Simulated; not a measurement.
# CaF6Ti, r2SCAN +U: a self-consistent calculation at fixed positions

Program: an electronic-structure code (development build), plane waves with its own PAW datasets. The cell is strained, with displaced atoms. It was generated, and needn't be a real material.

## Input

Lengths are in Å, energies in eV and positions fractional. Keys for the starting density, mixing and convergence are left out.

```yaml
crystal:
  lattice:
    - [2.94777, 1.700306, 4.813635]
    - [-2.950974, 1.703304, 4.814536]
    - [-2.946775, -5.109097, 0.002279]
  atoms:
    - { symbol: Ca, position: [0.00778, 0.493348, 0.505488] }
    - { symbol: F, position: [0.465995, 0.723214, 0.231124] }
    - { symbol: F, position: [0.950017, 0.231558, 0.715054] }
    - { symbol: F, position: [0.958527, 0.231245, 0.235358] }
    - { symbol: F, position: [0.534202, 0.279314, 0.766112] }
    - { symbol: F, position: [0.041628, 0.767344, 0.767829] }
    - { symbol: F, position: [0.035766, 0.77061, 0.274987] }
    - { symbol: Ti, position: [0.010209, 0.995935, 0.006127] }
kpoints:
  mp_grid: { grid: [4, 4, 4], shift: [0.0, 0.5, 0.5] }
magnetization:
  spin_polarized: false
scf:
  occupations: { method: gaussian, width: 0.0173 }
hamiltonian:
  pseudopotentials: { kind: paw }
  xc: r2scan
  hubbard:
    projectors: all-electron-ortho-atomic
    sites: [{ species: Ti, l: d, u_eff: 3.2 }]
basis:
  ecutwfc: 500
```

## Result

- Free energy: -9194.7870 eV per cell, -1149.3484 eV per atom (its zero depends on the PAW datasets)
- Energy extrapolated to zero smearing: -9194.7870 eV per cell
- Valence electrons: 64
- k-points at the start of the run: 32
- Spin: not polarised

Electrons near each atom are the smooth valence density's integral over a sphere (radii in Å: Ca 1.40, F 0.96, Ti 1.40). The spheres may overlap, only waves up to 11 Å⁻¹ are summed, and the values aren't ionic charges.

| Atom | Electrons |
|---|---|
| Ca 1 | 8.55 |
| F 2 | 6.74 |
| F 3 | 6.74 |
| F 4 | 6.74 |
| F 5 | 6.74 |
| F 6 | 6.74 |
| F 7 | 6.74 |
| Ti 8 | 11.29 |

Eigenvalues of the Hubbard occupation matrices (for one spin):

- Ti 8 3d: 0.12 0.13 0.13 0.25 0.25

Long-wave Fourier components of the smooth valence density, as its integral over the cell times exp(-iG·r), in electrons:

| h k l | d, Å | Re | Im |
|---|---|---|---|
| 0 0 1 | 4.819 | 1.87 | -0.13 |
| 0 1 0 | 4.818 | 2.34 | -0.09 |
| 1 1 0 | 4.815 | 16.4 | -0.10 |
| 1 0 -1 | 4.814 | 1.90 | -0.11 |
| 1 0 0 | 4.172 | 27.3 | -0.33 |
| 0 1 1 | 4.171 | 27.1 | 0.32 |
| 1 1 -1 | 4.170 | 27.2 | 0.07 |
| 0 1 -1 | 2.952 | 1.41 | 1.64 |
| 1 1 1 | 2.950 | 2.21 | -0.07 |
| 1 -1 -1 | 2.949 | 1.39 | -0.50 |
| 1 2 0 | 2.949 | 2.47 | -0.43 |
| 1 0 -2 | 2.949 | 1.46 | -0.01 |
| 2 1 -1 | 2.947 | 2.47 | -0.76 |
| 1 0 1 | 2.517 | -2.80 | -0.62 |

This state isn't known to be the ground state.
